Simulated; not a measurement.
# Cr8O12, a composed functional: a self-consistent calculation at fixed positions

Program: an electronic-structure code (development build), plane waves with its own PAW datasets. The cell is strained, with displaced atoms. It was generated, and needn't be a real material.

## Input

Lengths are in Å, energies in eV and positions fractional. Keys for the starting density, mixing and convergence are left out.

```yaml
crystal:
  lattice:
    - [7.207291, 4.302891, -0.00789]
    - [-2.350288, 4.212577, -0.025171]
    - [-0.018176, -2.845438, 4.508272]
  atoms:
    - { symbol: Cr, position: [0.168152, 0.521503, 0.058936] }
    - { symbol: Cr, position: [0.665958, 0.064235, 0.054196] }
    - { symbol: Cr, position: [0.070384, 0.20292, 0.460328] }
    - { symbol: Cr, position: [0.567175, 0.718049, 0.46695] }
    - { symbol: Cr, position: [0.339955, 0.959167, 0.94797] }
    - { symbol: Cr, position: [0.838435, 0.483416, 0.961955] }
    - { symbol: Cr, position: [0.440161, 0.287959, 0.548639] }
    - { symbol: Cr, position: [0.904928, 0.754125, 0.525425] }
    - { symbol: O, position: [0.27565, 0.25596, 0.756481] }
    - { symbol: O, position: [0.779194, 0.710004, 0.709672] }
    - { symbol: O, position: [0.124126, 0.672871, 0.722] }
    - { symbol: O, position: [0.638866, 0.213157, 0.778863] }
    - { symbol: O, position: [0.474209, 0.755074, 0.76037] }
    - { symbol: O, position: [0.969966, 0.213138, 0.738625] }
    - { symbol: O, position: [0.238779, 0.289, 0.23637] }
    - { symbol: O, position: [0.719095, 0.784799, 0.28742] }
    - { symbol: O, position: [0.383679, 0.777799, 0.234356] }
    - { symbol: O, position: [0.860027, 0.308811, 0.21272] }
    - { symbol: O, position: [0.01611, 0.777625, 0.233] }
    - { symbol: O, position: [0.528942, 0.291951, 0.25625] }
kpoints:
  mp_grid: { grid: [3, 4, 4], shift: [0.0, 0.0, 0.5] }
magnetization:
  spin_polarized: false
scf:
  occupations: { method: fermi_dirac }
  lower_state_search: "off"
hamiltonian:
  pseudopotentials: { kind: paw }
  xc: { exchange: { slater: 0.75, b88: 0.25 }, correlation: lyp }
basis:
  ecutwfc: 420
```

## Result

- Free energy: -33203.5252 eV per cell, -1660.1763 eV per atom (its zero depends on the PAW datasets)
- Energy extrapolated to zero smearing: -33203.0810 eV per cell
- Valence electrons: 184
- k-points at the start of the run: 24
- Spin: not polarised

Electrons near each atom are the smooth valence density's integral over a sphere (radii in Å: Cr 1.40, O 0.95). The spheres may overlap, only waves up to 11 Å⁻¹ are summed, and the values aren't ionic charges.

| Atom | Electrons |
|---|---|
| Cr 1 | 14.72 |
| Cr 2 | 14.92 |
| Cr 3 | 14.48 |
| Cr 4 | 15.27 |
| Cr 5 | 14.71 |
| Cr 6 | 14.95 |
| Cr 7 | 14.25 |
| Cr 8 | 15.31 |
| O 9 | 5.70 |
| O 10 | 5.81 |
| O 11 | 5.67 |
| O 12 | 5.78 |
| O 13 | 5.89 |
| O 14 | 5.77 |
| O 15 | 5.75 |
| O 16 | 5.76 |
| O 17 | 5.73 |
| O 18 | 5.83 |
| O 19 | 5.85 |
| O 20 | 5.87 |

Long-wave Fourier components of the smooth valence density, as its integral over the cell times exp(-iG·r), in electrons:

| h k l | d, Å | Re | Im |
|---|---|---|---|
| 1 0 0 | 8.008 | -2.48 | 3.71 |
| 1 0 -1 | 4.540 | -0.86 | -2.19 |
| 0 0 1 | 4.494 | -0.88 | -1.45 |
| 0 1 -1 | 4.267 | -0.19 | -6.73 |
| 0 1 0 | 4.231 | -5.34 | -0.73 |
| 1 1 -1 | 4.051 | -4.12 | 2.89 |
| 2 0 0 | 4.004 | 4.32 | 3.20 |
| 1 -1 0 | 3.939 | -2.66 | 0.02 |
| 1 1 0 | 3.570 | -27.3 | 0.91 |
| 2 0 -1 | 3.564 | -29.2 | 1.15 |
| 1 -1 1 | 3.533 | -42.2 | -1.07 |
| 1 0 1 | 3.499 | 0.87 | -3.81 |
| 2 1 -1 | 3.192 | -0.15 | 7.09 |
| 2 -1 0 | 3.097 | 8.31 | -2.25 |

This state isn't known to be the ground state.
